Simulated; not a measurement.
# O3CGeSH4, a composed functional: a self-consistent calculation at fixed positions

Program: an electronic-structure code (development build), plane waves with its own PAW datasets. The system is an isolated atom, molecule or cluster in a periodic box.

## Input

Lengths are in Å, energies in eV and positions fractional. Keys for the starting density, mixing and convergence are left out.

```yaml
crystal:
  lattice:
    - [13.96212, 0.0, 0.0]
    - [0.0, 14.692876, 0.0]
    - [0.0, 0.0, 16.402887]
  atoms:
    - { symbol: O, position: [0.533944943, 0.474363948, 0.6187568] }
    - { symbol: C, position: [0.497544095, 0.485017251, 0.538440579] }
    - { symbol: O, position: [0.514964778, 0.566274177, 0.508554992] }
    - { symbol: Ge, position: [0.504008708, 0.558840847, 0.39599543] }
    - { symbol: O, position: [0.509498307, 0.43278462, 0.380538289] }
    - { symbol: S, position: [0.55369368, 0.39128714, 0.47187034] }
    - { symbol: H, position: [0.502655641, 0.515251419, 0.649504783] }
    - { symbol: H, position: [0.427187653, 0.467491879, 0.541966937] }
    - { symbol: H, position: [0.411766502, 0.589773604, 0.3620976] }
    - { symbol: H, position: [0.588233498, 0.60871286, 0.350495217] }
kpoints:
  mp_grid: { grid: [1, 1, 1], shift: [0, 0, 0] }
magnetization:
  spin_polarized: false
scf:
  occupations: { method: gaussian, width: 0.0102 }
hamiltonian:
  pseudopotentials: { kind: paw }
  xc:
    exchange: pbe
    correlation: pbe
    exx: [{ coeff: 0.208, omega: 1.167 }, { coeff: 0.127 }]
basis:
  ecutwfc: 420
```

## Result

- Free energy: -7210.3975 eV per cell, -721.0397 eV per atom (its zero depends on the PAW datasets)
- Valence electrons: 46
- k-points at the start of the run: 1
- Spin: not polarised

Electrons near each atom are the smooth valence density's integral over a sphere (radii in Å: O 0.95, C 1.06, Ge 1.40, S 1.32, H 0.66). The spheres may overlap, only waves up to 11 Å⁻¹ are summed, and the values aren't ionic charges.

| Atom | Electrons |
|---|---|
| O 1 | 6.05 |
| C 2 | 5.15 |
| O 3 | 5.97 |
| Ge 4 | 13.75 |
| O 5 | 5.70 |
| S 6 | 5.63 |
| H 7 | 1.26 |
| H 8 | 1.01 |
| H 9 | 0.72 |
| H 10 | 0.66 |

Long-wave Fourier components of the smooth valence density, as its integral over the cell times exp(-iG·r), in electrons:

| h k l | d, Å | Re | Im |
|---|---|---|---|
| 0 0 1 | 16.403 | -37.9 | -8.61 |
| 0 1 0 | 14.693 | -41.3 | 0.76 |
| 1 0 0 | 13.962 | -44.0 | 4.10 |
| 0 1 1 | 10.944 | 36.0 | 6.74 |
| 0 1 -1 | 10.944 | 31.8 | -7.50 |
| 1 0 1 | 10.632 | 36.2 | 4.81 |
| 1 0 -1 | 10.632 | 36.3 | -11.7 |
| 1 1 0 | 10.121 | 40.6 | -4.33 |
| 1 -1 0 | 10.121 | 38.6 | -2.56 |
| 1 1 1 | 8.613 | -35.2 | -3.50 |
| 1 1 -1 | 8.613 | -31.7 | 10.3 |
| 1 -1 1 | 8.613 | -29.5 | -4.49 |
| 1 -1 -1 | 8.613 | -33.7 | 9.07 |
| 0 0 2 | 8.201 | 18.4 | 12.6 |

This state isn't known to be the ground state.
